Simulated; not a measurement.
# Bi2K6, a composed functional: a self-consistent calculation at fixed positions

Program: an electronic-structure code (development build), plane waves with its own PAW datasets. The cell is strained, with displaced atoms. It was generated, and needn't be a real material.

## Input

Lengths are in Å, energies in eV and positions fractional. Keys for the starting density, mixing and convergence are left out.

```yaml
crystal:
  lattice:
    - [3.146237, 5.505799, -0.169492]
    - [-3.0193, 5.432512, -0.172256]
    - [0.004892, -0.34917, 10.781394]
  atoms:
    - { symbol: Bi, position: [0.337963, 0.328262, 0.246217] }
    - { symbol: Bi, position: [0.686852, 0.642767, 0.762584] }
    - { symbol: K, position: [0.983804, 0.017365, 0.240543] }
    - { symbol: K, position: [0.008851, 0.998304, 0.736182] }
    - { symbol: K, position: [0.338137, 0.326295, 0.586509] }
    - { symbol: K, position: [0.621526, 0.718973, 0.096986] }
    - { symbol: K, position: [0.320993, 0.373279, 0.920403] }
    - { symbol: K, position: [0.690963, 0.66769, 0.42477] }
kpoints:
  mp_grid: { grid: [4, 4, 2], shift: [0.5, 0.5, 0.0] }
magnetization:
  spin_polarized: false
scf:
  occupations: { method: cold, width: 0.0135 }
  lower_state_search: "off"
hamiltonian:
  pseudopotentials: { kind: paw }
  xc: { exchange: r2scan, correlation: pbe }
basis:
  ecutwfc: 500
```

## Result

- Free energy: -34077.6931 eV per cell, -4259.7116 eV per atom (its zero depends on the PAW datasets)
- Energy extrapolated to zero smearing: -34077.6931 eV per cell
- Valence electrons: 84
- k-points at the start of the run: 16
- Spin: not polarised

Electrons near each atom are the smooth valence density's integral over a sphere (radii in Å: Bi 1.40, K 1.40). The spheres may overlap, only waves up to 11 Å⁻¹ are summed, and the values aren't ionic charges.

| Atom | Electrons |
|---|---|
| Bi 1 | 12.88 |
| Bi 2 | 12.87 |
| K 3 | 7.84 |
| K 4 | 7.84 |
| K 5 | 7.82 |
| K 6 | 7.83 |
| K 7 | 7.83 |
| K 8 | 7.82 |

Long-wave Fourier components of the smooth valence density, as the integral over the cell of the density times exp(-iG·r), in electrons:

| h k l | d, Å | Re | Im |
|---|---|---|---|
| 0 0 1 | 10.765 | 0.85 | -0.31 |
| 1 1 0 | 5.460 | -12.5 | 0.75 |
| 1 0 0 | 5.423 | -11.8 | 0.30 |
| 0 0 2 | 5.383 | -25.1 | -1.91 |
| 0 1 0 | 5.315 | -12.6 | -0.19 |
| 1 1 -1 | 4.999 | -8.13 | -1.35 |
| 1 0 -1 | 4.902 | 6.25 | -3.87 |
| 0 1 -1 | 4.829 | 7.85 | 4.84 |
| 1 0 1 | 4.786 | -10.1 | 0.80 |
| 1 1 1 | 4.749 | 9.72 | 1.44 |
| 0 1 1 | 4.705 | -8.59 | -1.82 |
| 1 1 -2 | 3.961 | -8.84 | 2.67 |
| 1 0 -2 | 3.878 | -6.23 | -2.30 |
| 0 1 -2 | 3.845 | -5.42 | 6.86 |

This state isn't known to be the ground state.
